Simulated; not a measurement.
# V6Pd2, PBE: a self-consistent calculation at fixed positions

Program: an electronic-structure code (development build), plane waves with its own PAW datasets. The cell is strained, with displaced atoms. It was generated, and needn't be a real material.

## Input

Lengths are in Å, energies in eV and positions fractional. Keys for the starting density, mixing and convergence are left out.

```yaml
crystal:
  lattice:
    - [4.898119, 0.011856, -0.080998]
    - [0.011856, 4.70654, 0.012425]
    - [-0.080998, 0.012425, 4.840265]
  atoms:
    - { symbol: V, position: [0.23949, 0.015248, 0.510053] }
    - { symbol: V, position: [0.505627, 0.735074, 0.001248] }
    - { symbol: V, position: [0.744828, 0.999972, 0.497483] }
    - { symbol: V, position: [0.492867, 0.243561, 0.00741] }
    - { symbol: V, position: [0.003503, 0.49598, 0.751105] }
    - { symbol: V, position: [0.023058, 0.500641, 0.253535] }
    - { symbol: Pd, position: [0.983017, 0.016513, 0.980867] }
    - { symbol: Pd, position: [0.51462, 0.484888, 0.48708] }
kpoints:
  mp_grid: { grid: [4, 4, 4], shift: [0.5, 0.0, 0.5] }
magnetization:
  spin_polarized: false
scf:
  occupations: { method: fermi_dirac }
  lower_state_search: "off"
hamiltonian:
  pseudopotentials: { kind: paw }
  xc: pbe
basis:
  ecutwfc: 420
```

## Result

- Free energy: -31421.0548 eV per cell, -3927.6319 eV per atom (its zero depends on the PAW datasets)
- Energy extrapolated to zero smearing: -31420.8747 eV per cell
- Valence electrons: 114
- k-points at the start of the run: 32
- Spin: not polarised

Electrons near each atom are the smooth valence density's integral over a sphere (radii in Å: V 1.40, Pd 1.40). The spheres may overlap, only waves up to 11 Å⁻¹ are summed, and the values aren't ionic charges.

| Atom | Electrons |
|---|---|
| V 1 | 12.39 |
| V 2 | 12.41 |
| V 3 | 12.42 |
| V 4 | 12.48 |
| V 5 | 12.44 |
| V 6 | 12.40 |
| Pd 7 | 17.66 |
| Pd 8 | 17.67 |

Long-wave Fourier components of the smooth valence density, as the integral over the cell of the density times exp(-iG·r), in electrons:

| h k l | d, Å | Re | Im |
|---|---|---|---|
| 1 0 0 | 4.896 | 0.25 | 1.10 |
| 0 0 1 | 4.838 | -0.22 | 0.51 |
| 0 1 0 | 4.706 | -0.63 | -4.25 |
| 1 0 -1 | 3.500 | 7.14 | -3.14 |
| 1 1 0 | 3.402 | 6.50 | 1.37 |
| 1 0 1 | 3.385 | 6.02 | 3.27 |
| 1 -1 0 | 3.384 | 9.17 | 2.05 |
| 0 1 1 | 3.383 | 6.67 | 3.70 |
| 0 1 -1 | 3.365 | 6.58 | -2.21 |
| 1 -1 -1 | 2.809 | -0.54 | 3.71 |
| 1 1 -1 | 2.808 | -1.77 | -0.42 |
| 1 1 1 | 2.758 | 2.46 | 0.29 |
| 1 -1 1 | 2.739 | 0.67 | 4.44 |
| 2 0 0 | 2.448 | 32.7 | -3.29 |

This state isn't known to be the ground state.
